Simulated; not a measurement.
# BeRh, r2SCAN: a self-consistent calculation at fixed positions

Program: an electronic-structure code (development build), plane waves with its own PAW datasets. The cell is a known structure type with other elements put in, at an estimated volume. It was generated, and needn't be a real material.

## Input

Lengths are in Å, energies in eV and positions fractional. Keys for the starting density, mixing and convergence are left out.

```yaml
crystal:
  lattice:
    - [2.796223, 0.0, 0.0]
    - [0.0, 2.796223, 0.0]
    - [0.0, 0.0, 2.796223]
  atoms:
    - { symbol: Be, position: [0.0, 0.0, 0.0] }
    - { symbol: Rh, position: [0.5, 0.5, 0.5] }
kpoints:
  mp_grid: { grid: [6, 6, 6], shift: [0.0, 0.0, 0.0] }
magnetization:
  spin_polarized: false
scf:
  occupations: { method: fermi_dirac }
  lower_state_search: "off"
hamiltonian:
  pseudopotentials: { kind: paw }
  xc: r2scan
basis:
  ecutwfc: 500
```

## Result

- Free energy: -6509.8930 eV per cell, -3254.9465 eV per atom (its zero depends on the PAW datasets)
- Energy extrapolated to zero smearing: -6509.8743 eV per cell
- Valence electrons: 19
- k-points at the start of the run: 20
- Spin: not polarised

Electrons near each atom are the smooth valence density's integral over a sphere (radii in Å: Be 1.31, Rh 1.40). The spheres may overlap, only waves up to 11 Å⁻¹ are summed, and the values aren't ionic charges.

| Atom | Electrons |
|---|---|
| Be 1 | 2.32 |
| Rh 2 | 16.50 |

Long-wave Fourier components of the smooth valence density, as the integral over the cell of the density times exp(-iG·r), in electrons:

| h k l | d, Å | Re | Im |
|---|---|---|---|
| 0 0 1 | 2.796 | -9.59 | 0.00 |
| 0 1 0 | 2.796 | -9.59 | 0.00 |
| 1 0 0 | 2.796 | -9.59 | 0.00 |
| 0 1 1 | 1.977 | 6.54 | 0.00 |
| 0 1 -1 | 1.977 | 6.54 | 0.00 |
| 1 0 1 | 1.977 | 6.54 | 0.00 |
| 1 0 -1 | 1.977 | 6.54 | 0.00 |
| 1 1 0 | 1.977 | 6.54 | 0.00 |
| 1 -1 0 | 1.977 | 6.54 | 0.00 |
| 1 1 1 | 1.614 | -4.57 | 0.00 |
| 1 1 -1 | 1.614 | -4.57 | 0.00 |
| 1 -1 1 | 1.614 | -4.57 | 0.00 |
| 1 -1 -1 | 1.614 | -4.57 | 0.00 |
| 0 0 2 | 1.398 | 3.04 | 0.00 |

This state isn't known to be the ground state.
